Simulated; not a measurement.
# La3RbS2, r2SCAN: a self-consistent calculation at fixed positions

Program: an electronic-structure code (development build), plane waves with its own PAW datasets. The cell is a known structure type with other elements put in, at an estimated volume. It was generated, and needn't be a real material.

## Input

Lengths are in Å, energies in eV and positions fractional. Keys for the starting density, mixing and convergence are left out.

```yaml
crystal:
  lattice:
    - [6.491083, 0.0, 0.0]
    - [-3.245541, 5.621445, 0.0]
    - [0.0, 0.0, 5.548006]
  atoms:
    - { symbol: La, position: [0.5, 0.0, 0.0] }
    - { symbol: La, position: [0.0, 0.5, 0.0] }
    - { symbol: La, position: [0.5, 0.5, 0.0] }
    - { symbol: Rb, position: [0.0, 0.0, 0.5] }
    - { symbol: S, position: [0.6667, 0.3333, 0.325] }
    - { symbol: S, position: [0.3333, 0.6667, 0.675] }
kpoints:
  mp_grid: { grid: [3, 3, 3], shift: [0.0, 0.0, 0.0] }
magnetization:
  spin_polarized: false
scf:
  occupations: { method: fermi_dirac }
  lower_state_search: "off"
hamiltonian:
  pseudopotentials: { kind: paw }
  xc: r2scan
basis:
  ecutwfc: 500
```

## Result

- Free energy: -23886.3282 eV per cell, -3981.0547 eV per atom (its zero depends on the PAW datasets)
- Energy extrapolated to zero smearing: -23886.2178 eV per cell
- Valence electrons: 54
- k-points at the start of the run: 10
- Spin: not polarised

Electrons near each atom are the smooth valence density's integral over a sphere (radii in Å: La 1.40, Rb 1.40, S 1.32). The spheres may overlap, only waves up to 11 Å⁻¹ are summed, and the values aren't ionic charges.

| Atom | Electrons |
|---|---|
| La 1 | 8.49 |
| La 2 | 8.49 |
| La 3 | 8.49 |
| Rb 4 | 7.46 |
| S 5 | 5.57 |
| S 6 | 5.57 |

Long-wave Fourier components of the smooth valence density, as its integral over the cell times exp(-iG·r), in electrons:

| h k l | d, Å | Re | Im |
|---|---|---|---|
| 0 1 0 | 5.621 | -5.92 | 0.00 |
| 1 0 0 | 5.621 | -5.92 | 0.00 |
| 1 -1 0 | 5.621 | -5.92 | 0.00 |
| 0 0 1 | 5.548 | 12.7 | 0.00 |
| 0 1 1 | 3.949 | -15.6 | 0.00 |
| 0 1 -1 | 3.949 | -3.63 | 0.00 |
| 1 0 1 | 3.949 | -3.63 | 0.00 |
| 1 0 -1 | 3.949 | -15.6 | 0.00 |
| 1 -1 1 | 3.949 | -15.6 | 0.00 |
| 1 -1 -1 | 3.949 | -3.63 | 0.00 |
| 1 1 0 | 3.245 | 6.60 | 0.00 |
| 1 -2 0 | 3.245 | 6.60 | 0.00 |
| 2 -1 0 | 3.245 | 6.60 | 0.00 |
| 0 2 0 | 2.811 | 11.9 | 0.00 |

This state isn't known to be the ground state.
